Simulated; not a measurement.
# Er2O8Be2, PBE: a self-consistent calculation at fixed positions

Program: an electronic-structure code (development build), plane waves with its own PAW datasets. The cell is a slab in vacuum. It was generated, and needn't be a real material.

## Input

Lengths are in Å, energies in eV and positions fractional. Keys for the starting density, mixing and convergence are left out.

```yaml
crystal:
  lattice:
    - [5.672795, 0.0, 0.0]
    - [-1.681697, 5.690212, 0.0]
    - [0.0, 0.0, 12.093491]
  atoms:
    - { symbol: Er, position: [0.416678, 0.587023, 0.147722] }
    - { symbol: Er, position: [0.047147, 0.978762, 0.245627] }
    - { symbol: O, position: [0.621268, 0.380434, 0.049613] }
    - { symbol: O, position: [0.381182, 0.256347, 0.274529] }
    - { symbol: O, position: [0.284717, 0.729029, 0.298387] }
    - { symbol: O, position: [0.749816, 0.6316, 0.275248] }
    - { symbol: O, position: [0.833314, 0.184129, 0.338399] }
    - { symbol: O, position: [0.698082, 0.93028, 0.121153] }
    - { symbol: O, position: [0.171832, 0.829297, 0.091735] }
    - { symbol: O, position: [0.068244, 0.296642, 0.118463] }
    - { symbol: Be, position: [0.808931, 0.200311, 0.04717] }
    - { symbol: Be, position: [0.650354, 0.361142, 0.342988] }
kpoints:
  mp_grid: { grid: [4, 3, 1], shift: [0.5, 0.5, 0.0] }
magnetization:
  spin_polarized: false
scf:
  occupations: { method: fermi_dirac }
  lower_state_search: "off"
hamiltonian:
  pseudopotentials: { kind: paw }
  xc: pbe
basis:
  ecutwfc: 420
```

## Result

- Free energy: -28892.2736 eV per cell, -2407.6895 eV per atom (its zero depends on the PAW datasets)
- Energy extrapolated to zero smearing: -28891.6094 eV per cell
- Valence electrons: 96
- k-points at the start of the run: 6
- Spin: not polarised

Electrons near each atom are the smooth valence density's integral over a sphere (radii in Å: Er 1.40, O 0.95, Be 1.31). The spheres may overlap, only waves up to 11 Å⁻¹ are summed, and the values aren't ionic charges.

| Atom | Electrons |
|---|---|
| Er 1 | 20.00 |
| Er 2 | 20.00 |
| O 3 | 5.46 |
| O 4 | 5.56 |
| O 5 | 5.36 |
| O 6 | 5.51 |
| O 7 | 5.47 |
| O 8 | 5.50 |
| O 9 | 5.35 |
| O 10 | 5.55 |
| Be 11 | 2.77 |
| Be 12 | 2.87 |

Long-wave Fourier components of the smooth valence density, as its integral over the cell times exp(-iG·r), in electrons:

| h k l | d, Å | Re | Im |
|---|---|---|---|
| 0 0 1 | 12.094 | 26.5 | -75.8 |
| 0 0 2 | 6.047 | -34.4 | -27.1 |
| 0 1 0 | 5.690 | 1.70 | 7.30 |
| 1 0 0 | 5.440 | 0.78 | -9.69 |
| 0 1 1 | 5.149 | 0.17 | -0.26 |
| 0 1 -1 | 5.149 | -15.8 | 9.76 |
| 1 0 1 | 4.961 | -18.2 | -8.62 |
| 1 0 -1 | 4.961 | 2.23 | -0.71 |
| 1 -1 0 | 4.644 | 21.9 | 7.38 |
| 1 -1 1 | 4.336 | 11.5 | -14.6 |
| 1 -1 -1 | 4.336 | -0.04 | 28.4 |
| 0 1 2 | 4.144 | -1.38 | 2.26 |
| 0 1 -2 | 4.144 | -20.8 | -16.6 |
| 1 0 2 | 4.044 | -19.3 | 19.1 |

This state isn't known to be the ground state.
